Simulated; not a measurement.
# In4Sr2As4, BLYP: a self-consistent calculation at fixed positions

Program: an electronic-structure code (development build), plane waves with its own PAW datasets. The cell is a slab in vacuum. It was generated, and needn't be a real material.

## Input

Lengths are in Å, energies in eV and positions fractional. Keys for the starting density, mixing and convergence are left out.

```yaml
crystal:
  lattice:
    - [18.152594, 0.0, 0.0]
    - [-0.337208, 4.235733, 0.0]
    - [0.0, 0.0, 20.18612628]
  atoms:
    - { symbol: In, position: [0.143728, 0.778966, 0.56897175] }
    - { symbol: In, position: [0.646676, 0.055137, 0.55499112] }
    - { symbol: In, position: [0.310415, 0.326148, 0.42108129] }
    - { symbol: In, position: [0.796428, 0.154334, 0.57891872] }
    - { symbol: Sr, position: [0.986915, 0.231695, 0.48752264] }
    - { symbol: Sr, position: [0.458342, 0.430437, 0.5728202] }
    - { symbol: As, position: [0.593257, 0.493894, 0.48520085] }
    - { symbol: As, position: [0.107105, 0.770594, 0.44711552] }
    - { symbol: As, position: [0.865739, 0.649293, 0.52849852] }
    - { symbol: As, position: [0.361033, 0.918377, 0.49909667] }
kpoints:
  mp_grid: { grid: [1, 4, 1], shift: [0.5, 0.0, 0.0] }
magnetization:
  spin_polarized: false
scf:
  occupations: { method: methfessel_paxton, width: 0.0148 }
  lower_state_search: "off"
hamiltonian:
  pseudopotentials: { kind: paw }
  xc: blyp
efield:
  axis: 3
  dipole_correction: true
basis:
  ecutwfc: 420
```

## Result

- Free energy: -49035.8226 eV per cell, -4903.5823 eV per atom (its zero depends on the PAW datasets)
- Energy extrapolated to zero smearing: -49035.8220 eV per cell
- Valence electrons: 132
- k-points at the start of the run: 3
- Spin: not polarised

Electrons near each atom are the smooth valence density's integral over a sphere (radii in Å: In 1.40, Sr 1.40, As 1.40). The spheres may overlap, only waves up to 11 Å⁻¹ are summed, and the values aren't ionic charges.

| Atom | Electrons |
|---|---|
| In 1 | 11.37 |
| In 2 | 11.45 |
| In 3 | 11.33 |
| In 4 | 11.45 |
| Sr 5 | 8.00 |
| Sr 6 | 8.02 |
| As 7 | 13.89 |
| As 8 | 13.90 |
| As 9 | 14.02 |
| As 10 | 13.98 |

Long-wave Fourier components of the smooth valence density, as the integral over the cell of the density times exp(-iG·r), in electrons:

| h k l | d, Å | Re | Im |
|---|---|---|---|
| 0 0 1 | 20.186 | -123 | 9.47 |
| 1 0 0 | 18.095 | -0.93 | -2.53 |
| 1 0 1 | 13.474 | -12.6 | 0.88 |
| 1 0 -1 | 13.474 | 14.6 | 2.43 |
| 0 0 2 | 10.093 | 98.9 | -16.1 |
| 2 0 0 | 9.048 | -4.11 | -1.50 |
| 1 0 2 | 8.815 | 22.6 | 2.16 |
| 1 0 -2 | 8.815 | -25.1 | -0.94 |
| 2 0 1 | 8.256 | 1.87 | -0.87 |
| 2 0 -1 | 8.256 | 2.81 | 3.48 |
| 2 0 2 | 6.737 | 3.90 | 3.62 |
| 2 0 -2 | 6.737 | 0.66 | -4.85 |
| 0 0 3 | 6.729 | -66.8 | 18.4 |
| 1 0 3 | 6.307 | -26.7 | -5.64 |

This state isn't known to be the ground state.
